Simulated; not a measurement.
# NC2OH7, PBE: a self-consistent calculation at fixed positions

Program: an electronic-structure code (development build), plane waves with its own PAW datasets. The system is an isolated atom, molecule or cluster in a periodic box.

## Input

Lengths are in Å, energies in eV and positions fractional. Keys for the starting density, mixing and convergence are left out.

```yaml
crystal:
  lattice:
    - [11.247158, 0.0, 0.0]
    - [0.0, 11.588812, 0.0]
    - [0.0, 0.0, 10.701927]
  atoms:
    - { symbol: "N", position: [0.526224112, 0.340277918, 0.450015889] }
    - { symbol: C, position: [0.446862339, 0.427361214, 0.525226189] }
    - { symbol: O, position: [0.463189256, 0.531274454, 0.480133801] }
    - { symbol: C, position: [0.57624748, 0.571993007, 0.530665818] }
    - { symbol: H, position: [0.524415038, 0.370981422, 0.368477282] }
    - { symbol: H, position: [0.603257425, 0.343736109, 0.488993973] }
    - { symbol: H, position: [0.350614534, 0.401125452, 0.503467411] }
    - { symbol: H, position: [0.463068254, 0.416726306, 0.621188399] }
    - { symbol: H, position: [0.586716335, 0.659722082, 0.516737882] }
    - { symbol: H, position: [0.649385466, 0.522067411, 0.501730729] }
    - { symbol: H, position: [0.572637471, 0.573504876, 0.631522718] }
kpoints:
  mp_grid: { grid: [1, 1, 1], shift: [0.0, 0.0, 0.0] }
magnetization:
  spin_polarized: false
scf:
  occupations: { method: methfessel_paxton, width: 0.1005 }
  lower_state_search: "off"
hamiltonian:
  pseudopotentials: { kind: paw }
  xc: pbe
basis:
  ecutwfc: 420
```

## Result

- Free energy: -1563.8489 eV per cell, -142.1681 eV per atom (its zero depends on the PAW datasets)
- Energy extrapolated to zero smearing: -1563.8489 eV per cell
- Valence electrons: 26
- k-points at the start of the run: 1
- Spin: not polarised

Electrons near each atom are the smooth valence density's integral over a sphere (radii in Å: N 1.02, C 1.06, O 0.95, H 0.66). The spheres may overlap, only waves up to 11 Å⁻¹ are summed, and the values aren't ionic charges.

| Atom | Electrons |
|---|---|
| N 1 | 5.50 |
| C 2 | 5.04 |
| O 3 | 6.05 |
| C 4 | 4.80 |
| H 5 | 1.12 |
| H 6 | 1.08 |
| H 7 | 0.83 |
| H 8 | 0.94 |
| H 9 | 0.95 |
| H 10 | 0.93 |
| H 11 | 0.90 |

Long-wave Fourier components of the smooth valence density, as its integral over the cell times exp(-iG·r), in electrons:

| h k l | d, Å | Re | Im |
|---|---|---|---|
| 0 1 0 | 11.589 | -20.4 | -4.18 |
| 1 0 0 | 11.247 | -23.1 | 1.26 |
| 0 0 1 | 10.702 | -23.8 | -0.27 |
| 1 1 0 | 8.071 | 17.0 | 3.48 |
| 1 -1 0 | 8.071 | 19.0 | -4.44 |
| 0 1 1 | 7.862 | 17.0 | 3.29 |
| 0 1 -1 | 7.862 | 20.4 | 4.05 |
| 1 0 1 | 7.753 | 21.0 | -0.61 |
| 1 0 -1 | 7.753 | 21.3 | -1.48 |
| 1 1 1 | 6.444 | -13.8 | -3.72 |
| 1 1 -1 | 6.444 | -17.4 | -2.53 |
| 1 -1 1 | 6.444 | -18.9 | 4.81 |
| 1 -1 -1 | 6.444 | -16.1 | 2.79 |
| 0 2 0 | 5.794 | 8.62 | 3.24 |

This state isn't known to be the ground state.
